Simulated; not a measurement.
# Sn2NdNi2, PBE +U: a self-consistent calculation at fixed positions

Program: an electronic-structure code (development build), plane waves with its own PAW datasets. The cell matches entry 1539403 of the Crystallography Open Database, at 1.015 times its volume per atom.

## Input

Lengths are in Å, energies in eV and positions fractional. Keys for the starting density, mixing and convergence are left out.

```yaml
crystal:
  lattice:
    - [-2.21657261, 2.21657261, 5.08540349]
    - [2.21657261, -2.21657261, 5.08540349]
    - [2.21657261, 2.21657261, -5.08540349]
  atoms:
    - { symbol: Sn, position: [0.38, 0.38, 0.0] }
    - { symbol: Sn, position: [0.62, 0.62, 0.0] }
    - { symbol: Nd, position: [0.0, 0.0, 0.0] }
    - { symbol: Ni, position: [0.75, 0.25, 0.5] }
    - { symbol: Ni, position: [0.25, 0.75, 0.5] }
kpoints:
  mp_grid: { grid: [5, 5, 6], shift: [0.0, 0.0, 0.5] }
magnetization:
  spin_polarized: true
scf:
  occupations: { method: fermi_dirac, width: 0.014 }
hamiltonian:
  pseudopotentials: { kind: paw }
  xc: pbe
  hubbard:
    projectors: all-electron-ortho-atomic
    sites: [{ species: Nd, l: f, u_eff: 4.72 }]
basis:
  ecutwfc: 420
```

## Result

- Free energy: -31059.7372 eV per cell, -6211.9474 eV per atom (its zero depends on the PAW datasets)
- Energy extrapolated to zero smearing: -31059.7360 eV per cell
- Valence electrons: 78
- k-points at the start of the run: 45
- Spin: collinear
- Total spin moment of the cell: about 3.2 μB

Electrons near each atom are the smooth valence density's integral over a sphere (radii in Å: Sn 1.40, Nd 1.40, Ni 1.38). The spheres may overlap, only waves up to 11 Å⁻¹ are summed, and the values aren't ionic charges. The spin moments are the program's own, from other spheres that don't overlap.

| Atom | Electrons | Spin moment, μB |
|---|---|---|
| Sn 1 | 12.62 | 0.00 |
| Sn 2 | 12.62 | 0.00 |
| Nd 3 | 11.40 | 3.08 |
| Ni 4 | 17.62 | 0.02 |
| Ni 5 | 17.62 | 0.02 |

Eigenvalues of the Hubbard occupation matrices (spin up; spin down):

- Nd 3 4f: 0.01 0.01 0.01 0.02 1.00 1.00 1.00; 0.00 0.00 0.01 0.01 0.01 0.01 0.01

Long-wave Fourier components of the smooth valence density, as its integral over the cell times exp(-iG·r), in electrons:

| h k l | d, Å | Re | Im |
|---|---|---|---|
| 1 1 -1 | 5.085 | -20.7 | 0.00 |
| 0 1 0 | 4.064 | -5.97 | 0.00 |
| 0 1 -1 | 4.064 | -5.97 | 0.00 |
| 1 0 0 | 4.064 | -5.97 | 0.00 |
| 1 0 -1 | 4.064 | -5.97 | 0.00 |
| 0 0 1 | 3.135 | -4.15 | 0.00 |
| 1 -1 0 | 3.135 | -4.15 | 0.00 |
| 1 2 -2 | 2.693 | 14.9 | 0.00 |
| 1 2 -1 | 2.693 | 14.9 | 0.00 |
| 2 1 -1 | 2.693 | 14.9 | 0.00 |
| 2 1 -2 | 2.693 | 14.9 | 0.00 |
| 0 2 -1 | 2.668 | 32.0 | 0.00 |
| 1 1 0 | 2.668 | 32.0 | 0.00 |
| 1 1 -2 | 2.668 | 32.0 | 0.00 |

This state isn't known to be the ground state. An open f shell has many self-consistent states, and a run often ends in a higher one.
